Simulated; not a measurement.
# KS4Cu2Ge, LDA: a self-consistent calculation at fixed positions

Program: an electronic-structure code (development build), plane waves with its own PAW datasets. The cell is a known structure type with other elements put in, at an estimated volume. It was generated, and needn't be a real material.

## Input

Lengths are in Å, energies in eV and positions fractional. Keys for the starting density, mixing and convergence are left out.

```yaml
crystal:
  lattice:
    - [0.0, 5.68730477, 0.0]
    - [5.68730477, 0.0, 0.0]
    - [2.84365238, 2.84365238, -5.62259919]
  atoms:
    - { symbol: K, position: [0.0, 0.0, 0.0] }
    - { symbol: S, position: [0.387, 0.387, 0.736] }
    - { symbol: S, position: [0.613, 0.123, 0.264] }
    - { symbol: S, position: [0.877, 0.877, 0.736] }
    - { symbol: S, position: [0.123, 0.613, 0.264] }
    - { symbol: Cu, position: [0.75, 0.25, 0.5] }
    - { symbol: Cu, position: [0.25, 0.75, 0.5] }
    - { symbol: Ge, position: [0.5, 0.5, 0.0] }
kpoints:
  mp_grid: { grid: [4, 4, 3], shift: [0.5, 0.5, 0.0] }
magnetization:
  spin_polarized: false
scf:
  occupations: { method: gaussian, width: 0.0689 }
  lower_state_search: "off"
hamiltonian:
  pseudopotentials: { kind: paw }
  xc: lda
basis:
  ecutwfc: 420
```

## Result

- Free energy: -22302.1211 eV per cell, -2787.7651 eV per atom (its zero depends on the PAW datasets)
- Energy extrapolated to zero smearing: -22302.1070 eV per cell
- Valence electrons: 85
- k-points at the start of the run: 16
- Spin: not polarised

Electrons near each atom are the smooth valence density's integral over a sphere (radii in Å: K 1.40, S 1.32, Cu 1.40, Ge 1.40). The spheres may overlap, only waves up to 11 Å⁻¹ are summed, and the values aren't ionic charges.

| Atom | Electrons |
|---|---|
| K 1 | 8.14 |
| S 2 | 5.27 |
| S 3 | 5.27 |
| S 4 | 5.27 |
| S 5 | 5.27 |
| Cu 6 | 18.35 |
| Cu 7 | 18.35 |
| Ge 8 | 12.65 |

Long-wave Fourier components of the smooth valence density, as its integral over the cell times exp(-iG·r), in electrons:

| h k l | d, Å | Re | Im |
|---|---|---|---|
| 0 0 1 | 5.623 | -16.9 | 0.00 |
| 0 1 0 | 5.075 | -5.14 | 0.00 |
| 0 1 1 | 5.075 | -5.14 | 0.00 |
| 1 0 0 | 5.075 | -5.14 | 0.00 |
| 1 0 1 | 5.075 | -5.14 | 0.00 |
| 1 1 1 | 4.021 | -15.0 | 0.00 |
| 1 -1 0 | 4.021 | -15.0 | 0.00 |
| 1 1 0 | 3.271 | 45.5 | 11.9 |
| 1 1 2 | 3.271 | 45.5 | -11.9 |
| 1 -1 1 | 3.271 | 45.5 | 11.9 |
| 1 -1 -1 | 3.271 | 45.5 | -11.9 |
| 0 1 -1 | 3.130 | -4.10 | 0.00 |
| 1 0 -1 | 3.130 | -4.10 | 0.00 |
| 0 1 2 | 3.130 | -4.10 | 0.00 |

This state isn't known to be the ground state.
